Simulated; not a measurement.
# SLa, HSE06: a self-consistent calculation at fixed positions

Program: an electronic-structure code (development build), plane waves with its own PAW datasets. The cell is a known structure type with other elements put in, at an estimated volume. It was generated, and needn't be a real material.

## Input

Lengths are in Å, energies in eV and positions fractional. Keys for the starting density, mixing and convergence are left out.

```yaml
crystal:
  lattice:
    - [0.0, 2.900931, 2.900931]
    - [2.900931, 0.0, 2.900931]
    - [2.900931, 2.900931, 0.0]
  atoms:
    - { symbol: S, position: [0.5, 0.5, 0.5] }
    - { symbol: La, position: [0.0, 0.0, 0.0] }
kpoints:
  mp_grid: { grid: [3, 3, 3], shift: [0, 0, 0] }
magnetization:
  spin_polarized: false
scf:
  occupations: { method: fermi_dirac }
hamiltonian:
  pseudopotentials: { kind: paw }
  xc: hse06
basis:
  ecutwfc: 420
```

## Result

The hybrid ran on the mesh above. Its free energy and density were then corrected to a 5×5×5 mesh, by adding the change that a PBE run showed between the two meshes.

- Free energy: -7161.7287 eV per cell, -3580.8644 eV per atom (its zero depends on the PAW datasets)
- Valence electrons: 17
- k-points at the start of the run: 4
- Spin: not polarised

Electrons near each atom are the smooth valence density's integral over a sphere (radii in Å: S 1.32, La 1.40). The spheres may overlap, only waves up to 11 Å⁻¹ are summed, and the values aren't ionic charges.

| Atom | Electrons |
|---|---|
| S 1 | 5.49 |
| La 2 | 8.22 |

Long-wave Fourier components of the smooth valence density, as its integral over the cell times exp(-iG·r), in electrons:

| h k l | d, Å | Re | Im |
|---|---|---|---|
| 0 0 1 | 3.350 | 1.56 | 0.00 |
| 0 1 0 | 3.350 | 1.56 | 0.00 |
| 1 0 0 | 3.350 | 1.56 | 0.00 |
| 1 1 1 | 3.350 | 1.56 | 0.00 |
| 0 1 1 | 2.901 | 6.24 | 0.00 |
| 1 0 1 | 2.901 | 6.24 | 0.00 |
| 1 1 0 | 2.901 | 6.24 | 0.00 |
| 1 2 1 | 2.051 | 2.42 | 0.00 |
| 2 1 1 | 2.051 | 2.42 | 0.00 |
| 0 1 -1 | 2.051 | 2.42 | 0.00 |
| 1 0 -1 | 2.051 | 2.42 | 0.00 |
| 1 1 2 | 2.051 | 2.42 | 0.00 |
| 1 -1 0 | 2.051 | 2.42 | 0.00 |
| 0 1 2 | 1.749 | 0.44 | 0.00 |

This state isn't known to be the ground state.
